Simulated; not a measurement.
# Pt4Zr4Ge4, PBEsol with spin-orbit coupling: a self-consistent calculation at fixed positions

Program: an electronic-structure code (development build), plane waves with its own PAW datasets. The cell is strained, with displaced atoms. It was generated, and needn't be a real material.

## Input

Lengths are in Å, energies in eV and positions fractional. Keys for the starting density, mixing and convergence are left out.

```yaml
crystal:
  lattice:
    - [6.480789, -0.021347, -0.089098]
    - [-0.012745, 4.104971, 0.067185]
    - [-0.102569, 0.129544, 7.602934]
  atoms:
    - { symbol: Pt, position: [0.129718, 0.257179, 0.075928] }
    - { symbol: Pt, position: [0.345333, 0.700192, 0.57812] }
    - { symbol: Pt, position: [0.639347, 0.213246, 0.435934] }
    - { symbol: Pt, position: [0.83674, 0.728139, 0.95927] }
    - { symbol: Zr, position: [0.050977, 0.251369, 0.709926] }
    - { symbol: Zr, position: [0.465538, 0.756943, 0.195799] }
    - { symbol: Zr, position: [0.502131, 0.271226, 0.809467] }
    - { symbol: Zr, position: [0.967683, 0.731525, 0.324952] }
    - { symbol: Ge, position: [0.241469, 0.270018, 0.36088] }
    - { symbol: Ge, position: [0.273346, 0.761266, 0.879798] }
    - { symbol: Ge, position: [0.740784, 0.270777, 0.144004] }
    - { symbol: Ge, position: [0.747273, 0.71034, 0.629198] }
kpoints:
  mp_grid: { grid: [3, 5, 3], shift: [0.5, 0.0, 0.5] }
magnetization:
  noncollinear: true
  spin_orbit: true
scf:
  occupations: { method: fermi_dirac, width: 0.0712 }
hamiltonian:
  pseudopotentials: { kind: paw_fr }
  xc: pbesol
basis:
  ecutwfc: 420
```

## Result

- Free energy: -83213.5441 eV per cell, -6934.4620 eV per atom (its zero depends on the PAW datasets)
- Energy extrapolated to zero smearing: -83213.5221 eV per cell
- Valence electrons: 176
- k-points at the start of the run: 23
- Spin: spinor wavefunctions, with every site's spin moment under 0.01 μB

Electrons near each atom are the smooth valence density's integral over a sphere (radii in Å: Pt 1.40, Zr 1.40, Ge 1.40). The spheres may overlap, only waves up to 11 Å⁻¹ are summed, and the values aren't ionic charges.

| Atom | Electrons |
|---|---|
| Pt 1 | 17.25 |
| Pt 2 | 17.27 |
| Pt 3 | 17.22 |
| Pt 4 | 17.11 |
| Zr 5 | 10.05 |
| Zr 6 | 10.14 |
| Zr 7 | 10.23 |
| Zr 8 | 10.12 |
| Ge 9 | 13.64 |
| Ge 10 | 13.56 |
| Ge 11 | 13.63 |
| Ge 12 | 13.35 |

Long-wave Fourier components of the smooth valence density, as the integral over the cell of the density times exp(-iG·r), in electrons:

| h k l | d, Å | Re | Im |
|---|---|---|---|
| 0 0 1 | 7.598 | 1.09 | -3.26 |
| 1 0 0 | 6.479 | -2.62 | -1.92 |
| 1 0 -1 | 4.997 | 14.0 | 4.42 |
| 1 0 1 | 4.865 | 22.1 | -3.42 |
| 0 1 0 | 4.103 | -10.1 | -0.57 |
| 0 0 2 | 3.799 | 8.41 | -2.69 |
| 0 1 1 | 3.662 | -22.9 | -2.12 |
| 0 1 -1 | 3.561 | 25.0 | 3.81 |
| 1 -1 0 | 3.475 | 1.15 | 3.06 |
| 1 1 0 | 3.458 | -3.55 | -1.73 |
| 1 0 -2 | 3.317 | -8.99 | 7.03 |
| 2 0 0 | 3.240 | -28.9 | -0.35 |
| 1 0 2 | 3.239 | 12.3 | 3.02 |
| 1 -1 -1 | 3.213 | 3.46 | -5.43 |

This state isn't known to be the ground state.
